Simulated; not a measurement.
# Cr, PBE: a self-consistent calculation at fixed positions

Program: an electronic-structure code (development build), plane waves with its own PAW datasets. The system is an isolated atom, molecule or cluster in a periodic box.

## Input

Lengths are in Å, energies in eV and positions fractional. Keys for the starting density, mixing and convergence are left out.

```yaml
crystal:
  lattice:
    - [6.205452, 0.0, 0.0]
    - [0.0, 7.60674, 0.0]
    - [0.0, 0.0, 6.462765]
  atoms:
    - { symbol: Cr, position: [0.437312, 0.066583, 0.616189] }
kpoints:
  mp_grid: { grid: [1, 1, 1], shift: [0.0, 0.0, 0.0] }
magnetization:
  spin_polarized: false
scf:
  occupations: { method: fermi_dirac }
  lower_state_search: "off"
hamiltonian:
  pseudopotentials: { kind: paw }
  xc: pbe
basis:
  ecutwfc: 420
```

## Result

- Free energy: -3369.6637 eV per cell, -3369.6637 eV per atom (its zero depends on the PAW datasets)
- Energy extrapolated to zero smearing: -3369.2677 eV per cell
- Valence electrons: 14
- k-points at the start of the run: 1
- Spin: not polarised

Electrons near each atom are the smooth valence density's integral over a sphere (radii in Å: Cr 1.40). The spheres may overlap, only waves up to 11 Å⁻¹ are summed, and the values aren't ionic charges.

| Atom | Electrons |
|---|---|
| Cr 1 | 12.52 |

Long-wave Fourier components of the smooth valence density, as its integral over the cell times exp(-iG·r), in electrons:

| h k l | d, Å | Re | Im |
|---|---|---|---|
| 0 1 0 | 7.607 | 11.7 | -5.22 |
| 0 0 1 | 6.463 | -9.26 | 8.29 |
| 1 0 0 | 6.205 | -11.4 | -4.72 |
| 0 1 1 | 4.925 | -4.76 | 10.6 |
| 0 1 -1 | 4.925 | -11.1 | -3.56 |
| 1 1 0 | 4.808 | -11.5 | 0.28 |
| 1 -1 0 | 4.808 | -7.92 | -8.35 |
| 1 0 1 | 4.476 | 10.6 | -3.70 |
| 1 0 -1 | 4.476 | 4.85 | 10.1 |
| 1 1 1 | 3.858 | 7.72 | -7.26 |
| 1 1 -1 | 3.858 | 8.07 | 6.88 |
| 1 -1 1 | 3.858 | 10.6 | 0.87 |
| 1 -1 -1 | 3.858 | 0.30 | 10.6 |
| 0 2 0 | 3.803 | 7.11 | -7.88 |

This state isn't known to be the ground state.
